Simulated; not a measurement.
# Si2NdV2, a composed functional: a self-consistent calculation at fixed positions

Program: an electronic-structure code (development build), plane waves with its own PAW datasets. The cell is a known structure type with other elements put in, at an estimated volume. It was generated, and needn't be a real material.

## Input

Lengths are in Å, energies in eV and positions fractional. Keys for the starting density, mixing and convergence are left out.

```yaml
crystal:
  lattice:
    - [0.0, 4.19631647, 0.0]
    - [4.19631647, 0.0, 0.0]
    - [2.09815823, 2.09815823, -4.88551724]
  atoms:
    - { symbol: Si, position: [0.368, 0.368, 0.264] }
    - { symbol: Si, position: [0.632, 0.632, 0.736] }
    - { symbol: Nd, position: [0.0, 0.0, 0.0], spin: 3.0 }
    - { symbol: V, position: [0.75, 0.25, 0.5], spin: -2.0 }
    - { symbol: V, position: [0.25, 0.75, 0.5], spin: 2.0 }
kpoints:
  mp_grid: { grid: [5, 5, 4], shift: [0, 0, 0] }
magnetization:
  spin_polarized: true
scf:
  occupations: { method: fermi_dirac }
hamiltonian:
  pseudopotentials: { kind: paw }
  xc:
    exchange: hjs_pbesol
    correlation: pbesol
    exx: { coeff: 0.275, omega: 0.163 }
basis:
  ecutwfc: 420
```

## Result

- Free energy: -14307.4856 eV per cell, -2861.4971 eV per atom (its zero depends on the PAW datasets)
- Energy extrapolated to zero smearing: -14307.4537 eV per cell
- Valence electrons: 48
- k-points at the start of the run: 33
- Spin: collinear
- Total spin moment of the cell: about 3.2 μB

Electrons near each atom are the smooth valence density's integral over a sphere (radii in Å: Si 1.40, Nd 1.40, V 1.40). The spheres may overlap, only waves up to 11 Å⁻¹ are summed, and the values aren't ionic charges. The spin moments are the program's own, from other spheres that don't overlap.

| Atom | Electrons | Spin moment, μB |
|---|---|---|
| Si 1 | 3.80 | -0.01 |
| Si 2 | 3.80 | -0.01 |
| Nd 3 | 11.48 | 3.07 |
| V 4 | 12.48 | -1.76 |
| V 5 | 12.49 | 1.75 |

Long-wave Fourier components of the smooth valence density, as its integral over the cell times exp(-iG·r), in electrons:

| h k l | d, Å | Re | Im |
|---|---|---|---|
| 0 0 1 | 4.886 | -12.1 | -0.01 |
| 0 1 1 | 3.856 | 5.92 | 0.00 |
| 1 0 1 | 3.856 | 5.93 | -0.01 |
| 0 1 0 | 3.856 | 5.92 | 0.00 |
| 1 0 0 | 3.856 | 5.93 | 0.01 |
| 1 1 1 | 2.967 | -7.97 | 0.00 |
| 1 -1 0 | 2.967 | -7.97 | 0.00 |
| 0 1 2 | 2.573 | 6.24 | 0.01 |
| 0 1 -1 | 2.573 | 6.24 | -0.01 |
| 1 0 2 | 2.573 | 6.24 | -0.02 |
| 1 0 -1 | 2.573 | 6.25 | 0.02 |
| 1 1 0 | 2.536 | 19.4 | 0.01 |
| 1 1 2 | 2.536 | 19.4 | -0.01 |
| 1 -1 1 | 2.536 | 19.4 | -0.01 |

This state isn't known to be the ground state. An open f shell has many self-consistent states, and a run often ends in a higher one.
